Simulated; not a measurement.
# SmCu5, PBE: a self-consistent calculation at fixed positions

Program: an electronic-structure code (development build), plane waves with its own PAW datasets. The cell is strained, with displaced atoms. It was generated, and needn't be a real material.

## Input

Lengths are in Å, energies in eV and positions fractional. Keys for the starting density, mixing and convergence are left out.

```yaml
crystal:
  lattice:
    - [2.396594, 4.342475, -0.052984]
    - [-2.557356, 4.435291, 1.4e-05]
    - [-0.042814, -0.024706, 4.102946]
  atoms:
    - { symbol: Sm, position: [0.987042, 0.046208, 0.080531] }
    - { symbol: Cu, position: [0.361373, 0.351723, 0.062942] }
    - { symbol: Cu, position: [0.686487, 0.703778, 0.998511] }
    - { symbol: Cu, position: [0.544141, 0.51634, 0.527846] }
    - { symbol: Cu, position: [0.527712, 0.973382, 0.505935] }
    - { symbol: Cu, position: [0.006004, 0.516938, 0.545433] }
kpoints:
  mp_grid: { grid: [4, 4, 5], shift: [0.0, 0.0, 0.0] }
magnetization:
  spin_polarized: false
scf:
  occupations: { method: fermi_dirac }
  lower_state_search: "off"
hamiltonian:
  pseudopotentials: { kind: paw }
  xc: pbe
basis:
  ecutwfc: 420
```

## Result

- Free energy: -41366.0235 eV per cell, -6894.3373 eV per atom (its zero depends on the PAW datasets)
- Energy extrapolated to zero smearing: -41365.5763 eV per cell
- Valence electrons: 111
- k-points at the start of the run: 42
- Spin: not polarised

Electrons near each atom are the smooth valence density's integral over a sphere (radii in Å: Sm 1.40, Cu 1.40). The spheres may overlap, only waves up to 11 Å⁻¹ are summed, and the values aren't ionic charges.

| Atom | Electrons |
|---|---|
| Sm 1 | 13.75 |
| Cu 2 | 18.73 |
| Cu 3 | 18.88 |
| Cu 4 | 18.84 |
| Cu 5 | 18.84 |
| Cu 6 | 18.88 |

Long-wave Fourier components of the smooth valence density, as its integral over the cell times exp(-iG·r), in electrons:

| h k l | d, Å | Re | Im |
|---|---|---|---|
| 1 1 0 | 4.386 | -23.0 | -0.46 |
| 0 1 0 | 4.382 | -20.3 | 5.50 |
| 1 0 0 | 4.244 | -21.4 | 10.3 |
| 0 0 1 | 4.102 | -6.90 | -3.51 |
| 1 1 -1 | 3.015 | 3.15 | 10.7 |
| 0 1 1 | 3.014 | 2.27 | -11.2 |
| 1 0 -1 | 2.986 | 12.1 | -2.70 |
| 1 1 1 | 2.977 | 13.1 | 0.32 |
| 0 1 -1 | 2.976 | 15.5 | 2.39 |
| 1 0 1 | 2.914 | 2.53 | -1.58 |
| 1 2 0 | 2.560 | 17.7 | -15.5 |
| 2 1 0 | 2.478 | 19.9 | -4.89 |
| 1 -1 0 | 2.475 | 20.1 | 4.35 |
| 2 2 0 | 2.193 | 29.4 | -7.88 |

This state isn't known to be the ground state.
